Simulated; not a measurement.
# Al2HgS4, PBEsol: a self-consistent calculation at fixed positions

Program: an electronic-structure code (development build), plane waves with its own PAW datasets. The cell is a known structure type with other elements put in, then strained and with its atoms displaced. It was generated, and needn't be a real material.

## Input

Lengths are in Å, energies in eV and positions fractional. Keys for the starting density, mixing and convergence are left out.

```yaml
crystal:
  lattice:
    - [0.003326, 5.521709, -0.00493]
    - [5.51372, 0.003326, -0.003173]
    - [2.761508, 2.767156, -5.197176]
  atoms:
    - { symbol: Al, position: [0.744431, 0.248549, 0.49873], spin: 0.1429 }
    - { symbol: Hg, position: [0.002651, 0.997384, 0.995437], spin: 0.1429 }
    - { symbol: S, position: [0.404716, 0.410679, 0.727603], spin: 0.1429 }
    - { symbol: S, position: [0.589083, 0.122409, 0.287702], spin: 0.1429 }
    - { symbol: S, position: [0.871825, 0.854899, 0.725072], spin: 0.1429 }
    - { symbol: S, position: [0.142551, 0.604902, 0.269141], spin: 0.1429 }
    - { symbol: Al, position: [0.485774, 0.497696, 0.002383], spin: 0.1429 }
kpoints:
  mp_grid: { grid: [4, 4, 4], shift: [0.5, 0.0, 0.0] }
magnetization:
  spin_polarized: true
scf:
  occupations: { method: fermi_dirac, width: 0.0237 }
hamiltonian:
  pseudopotentials: { kind: paw }
  xc: pbesol
basis:
  ecutwfc: 420
total_charge: 1.0
```

## Result

- Free energy: -18267.0458 eV per cell, -2609.5780 eV per atom (its zero depends on the PAW datasets)
- Energy extrapolated to zero smearing: -18267.0412 eV per cell
- Valence electrons: 49
- k-points at the start of the run: 32
- Spin: collinear
- Total spin moment of the cell: about 0.9 μB

Electrons near each atom are the smooth valence density's integral over a sphere (radii in Å: Al 1.40, Hg 1.40, S 1.32). The spheres may overlap, only waves up to 11 Å⁻¹ are summed, and the values aren't ionic charges. The spin moments are the program's own, from other spheres that don't overlap.

| Atom | Electrons | Spin moment, μB |
|---|---|---|
| Al 1 | 2.27 | 0.00 |
| Hg 2 | 18.52 | 0.05 |
| S 3 | 5.29 | 0.13 |
| S 4 | 5.26 | 0.13 |
| S 5 | 5.23 | 0.15 |
| S 6 | 5.28 | 0.13 |
| Al 7 | 2.31 | 0.00 |

Long-wave Fourier components of the smooth valence density, as its integral over the cell times exp(-iG·r), in electrons:

| h k l | d, Å | Re | Im |
|---|---|---|---|
| 0 0 1 | 5.193 | 13.8 | 0.50 |
| 1 0 1 | 4.879 | 13.7 | -1.33 |
| 0 1 1 | 4.872 | 13.2 | 1.72 |
| 1 0 0 | 4.872 | 13.3 | 0.63 |
| 0 1 0 | 4.868 | 13.6 | -0.41 |
| 1 1 1 | 3.904 | 15.0 | -0.04 |
| 1 -1 0 | 3.899 | 14.9 | -0.58 |
| 1 1 2 | 3.124 | 13.5 | -9.87 |
| 1 -1 1 | 3.119 | 14.3 | 10.9 |
| 1 -1 -1 | 3.118 | 13.7 | -11.4 |
| 1 1 0 | 3.117 | 13.9 | 10.8 |
| 1 0 2 | 2.936 | 12.5 | 0.57 |
| 0 1 2 | 2.933 | 13.4 | 0.54 |
| 1 0 -1 | 2.931 | 13.2 | -1.25 |

This state isn't known to be the ground state.
